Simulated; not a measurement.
# Cd2F2O2H2, PBE: a self-consistent calculation at fixed positions

Program: an electronic-structure code (development build), plane waves with its own PAW datasets. The cell is a known structure type with other elements put in, at an estimated volume, with no exact symmetry. It was generated, and needn't be a real material.

## Input

Lengths are in Å, energies in eV and positions fractional. Keys for the starting density, mixing and convergence are left out.

```yaml
crystal:
  lattice:
    - [1.69196749, 2.94026806, 0.07070543]
    - [-1.66302938, 2.92356154, 0.06078091]
    - [0.02784962, 0.21301472, 9.59372714]
  atoms:
    - { symbol: Cd, position: [0.359811, 0.317227, 0.995771] }
    - { symbol: Cd, position: [0.629543, 0.683128, 0.500752] }
    - { symbol: F, position: [0.336944, 0.340151, 0.337504] }
    - { symbol: F, position: [0.635162, 0.696014, 0.838759] }
    - { symbol: O, position: [0.0273, 0.985093, 0.096134] }
    - { symbol: O, position: [0.0145, 0.033768, 0.603784] }
    - { symbol: H, position: [0.991025, 0.057419, 0.995524] }
    - { symbol: H, position: [0.012907, 0.984001, 0.506301] }
kpoints:
  mp_grid: { grid: [6, 6, 2], shift: [0.0, 0.0, 0.5] }
magnetization:
  spin_polarized: false
scf:
  occupations: { method: fermi_dirac, width: 0.1397 }
  lower_state_search: "off"
hamiltonian:
  pseudopotentials: { kind: paw }
  xc: pbe
basis:
  ecutwfc: 420
```

## Result

- Free energy: -19288.4336 eV per cell, -2411.0542 eV per atom (its zero depends on the PAW datasets)
- Energy extrapolated to zero smearing: -19288.4335 eV per cell
- Valence electrons: 68
- k-points at the start of the run: 36
- Spin: not polarised

Electrons near each atom are the smooth valence density's integral over a sphere (radii in Å: Cd 1.40, F 0.96, O 0.95, H 0.66). The spheres may overlap, only waves up to 11 Å⁻¹ are summed, and the values aren't ionic charges.

| Atom | Electrons |
|---|---|
| Cd 1 | 18.90 |
| Cd 2 | 18.92 |
| F 3 | 6.60 |
| F 4 | 6.62 |
| O 5 | 5.82 |
| O 6 | 5.85 |
| H 7 | 1.12 |
| H 8 | 1.18 |

Long-wave Fourier components of the smooth valence density, as its integral over the cell times exp(-iG·r), in electrons:

| h k l | d, Å | Re | Im |
|---|---|---|---|
| 0 0 1 | 9.586 | 0.21 | 0.85 |
| 0 0 2 | 4.793 | 32.2 | 1.90 |
| 0 0 3 | 3.196 | 0.63 | 1.36 |
| 1 1 0 | 2.930 | -6.36 | -2.04 |
| 1 0 0 | 2.924 | -14.1 | -2.31 |
| 0 1 0 | 2.899 | -5.78 | -0.10 |
| 1 1 1 | 2.837 | 7.66 | 18.9 |
| 1 0 1 | 2.818 | -6.87 | -15.7 |
| 0 1 1 | 2.788 | -6.32 | -16.7 |
| 1 0 -1 | 2.776 | 7.41 | -14.2 |
| 1 1 -1 | 2.768 | -8.84 | 19.1 |
| 0 1 -1 | 2.762 | 7.62 | -18.3 |
| 1 1 2 | 2.551 | -6.63 | -12.7 |
| 1 0 2 | 2.527 | -9.70 | -13.6 |

This state isn't known to be the ground state.
